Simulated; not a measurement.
# NbN, a composed functional: a self-consistent calculation at fixed positions

Program: an electronic-structure code (development build), plane waves with its own PAW datasets. The cell matches entry 1537822 of the Crystallography Open Database, at 0.980 times its volume per atom.

## Input

Lengths are in Å, energies in eV and positions fractional. Keys for the starting density, mixing and convergence are left out.

```yaml
crystal:
  lattice:
    - [0.0, 2.17452779, 2.17452779]
    - [2.17452779, 0.0, 2.17452779]
    - [2.17452779, 2.17452779, 0.0]
  atoms:
    - { symbol: Nb, position: [0.5, 0.5, 0.5] }
    - { symbol: "N", position: [0.0, 0.0, 0.0] }
kpoints:
  mp_grid: { grid: [7, 7, 7], shift: [0.0, 0.0, 0.0] }
magnetization:
  spin_polarized: false
scf:
  occupations: { method: fermi_dirac, width: 0.0501 }
  lower_state_search: "off"
hamiltonian:
  pseudopotentials: { kind: paw }
  xc: { exchange: { slater: 0.59, rpw86: 0.41 }, correlation: lyp }
basis:
  ecutwfc: 420
```

## Result

- Free energy: -4853.8135 eV per cell, -2426.9067 eV per atom (its zero depends on the PAW datasets)
- Energy extrapolated to zero smearing: -4853.8084 eV per cell
- Valence electrons: 18
- k-points at the start of the run: 20
- Spin: not polarised

Electrons near each atom are the smooth valence density's integral over a sphere (radii in Å: Nb 1.40, N 1.02). The spheres may overlap, only waves up to 11 Å⁻¹ are summed, and the values aren't ionic charges.

| Atom | Electrons |
|---|---|
| Nb 1 | 11.88 |
| N 2 | 5.15 |

Long-wave Fourier components of the smooth valence density, as its integral over the cell times exp(-iG·r), in electrons:

| h k l | d, Å | Re | Im |
|---|---|---|---|
| 0 0 1 | 2.511 | -2.54 | 0.00 |
| 0 1 0 | 2.511 | -2.54 | 0.00 |
| 1 0 0 | 2.511 | -2.54 | 0.00 |
| 1 1 1 | 2.511 | -2.54 | 0.00 |
| 0 1 1 | 2.175 | 6.73 | 0.00 |
| 1 0 1 | 2.175 | 6.73 | 0.00 |
| 1 1 0 | 2.175 | 6.73 | 0.00 |
| 0 1 -1 | 1.538 | 3.08 | 0.00 |
| 1 0 -1 | 1.538 | 3.08 | 0.00 |
| 1 1 2 | 1.538 | 3.08 | 0.00 |
| 1 2 1 | 1.538 | 3.08 | 0.00 |
| 1 -1 0 | 1.538 | 3.08 | 0.00 |
| 2 1 1 | 1.538 | 3.08 | 0.00 |
| 0 1 2 | 1.311 | -0.38 | 0.00 |

This state isn't known to be the ground state.
